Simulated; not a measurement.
# TmPd2Si2, PBE: a self-consistent calculation at fixed positions

Program: an electronic-structure code (development build), plane waves with its own PAW datasets. The cell is strained, with displaced atoms. It was generated, and needn't be a real material.

## Input

Lengths are in Å, energies in eV and positions fractional. Keys for the starting density, mixing and convergence are left out.

```yaml
crystal:
  lattice:
    - [0.001808, 3.959369, -0.000958]
    - [3.992923, 0.001808, -0.009388]
    - [2.008685, 1.981744, -4.805812]
  atoms:
    - { symbol: Tm, position: [0.988662, 0.963539, 0.050667] }
    - { symbol: Pd, position: [0.751315, 0.24363, 0.541002] }
    - { symbol: Pd, position: [0.263807, 0.771186, 0.4883] }
    - { symbol: Si, position: [0.395778, 0.365334, 0.235082] }
    - { symbol: Si, position: [0.643163, 0.603097, 0.770739] }
kpoints:
  mp_grid: { grid: [5, 5, 4], shift: [0.0, 0.5, 0.5] }
magnetization:
  spin_polarized: true
scf:
  occupations: { method: cold, width: 0.0146 }
hamiltonian:
  pseudopotentials: { kind: paw }
  xc: pbe
basis:
  ecutwfc: 420
```

## Result

- Free energy: -28132.0352 eV per cell, -5626.4070 eV per atom (its zero depends on the PAW datasets)
- Energy extrapolated to zero smearing: -28132.0352 eV per cell
- Valence electrons: 67
- k-points at the start of the run: 50
- Spin: collinear
- Total spin moment of the cell: about 1.5 μB

Electrons near each atom are the smooth valence density's integral over a sphere (radii in Å: Tm 1.40, Pd 1.40, Si 1.40). The spheres may overlap, only waves up to 11 Å⁻¹ are summed, and the values aren't ionic charges. The spin moments are the program's own, from other spheres that don't overlap.

| Atom | Electrons | Spin moment, μB |
|---|---|---|
| Tm 1 | 20.94 | 1.47 |
| Pd 2 | 17.84 | 0.02 |
| Pd 3 | 17.83 | 0.03 |
| Si 4 | 4.07 | 0.00 |
| Si 5 | 4.21 | 0.00 |

Long-wave Fourier components of the smooth valence density, as its integral over the cell times exp(-iG·r), in electrons:

| h k l | d, Å | Re | Im |
|---|---|---|---|
| 0 0 1 | 4.801 | -10.5 | -3.36 |
| 0 1 1 | 3.693 | 16.9 | -2.07 |
| 0 1 0 | 3.681 | 16.8 | 3.60 |
| 1 0 1 | 3.661 | 10.9 | -3.42 |
| 1 0 0 | 3.660 | 13.9 | 1.60 |
| 1 1 1 | 2.813 | -4.78 | 3.77 |
| 1 -1 0 | 2.810 | -5.38 | -2.79 |
| 0 1 2 | 2.503 | 8.73 | -4.39 |
| 0 1 -1 | 2.491 | 7.56 | 7.12 |
| 1 0 2 | 2.490 | 17.8 | -8.84 |
| 1 0 -1 | 2.488 | 17.5 | 5.40 |
| 1 1 2 | 2.431 | 31.0 | -9.66 |
| 1 -1 -1 | 2.428 | 32.4 | 3.91 |
| 1 1 0 | 2.423 | 31.8 | 2.23 |

This state isn't known to be the ground state. An open f shell has many self-consistent states, and a run often ends in a higher one.
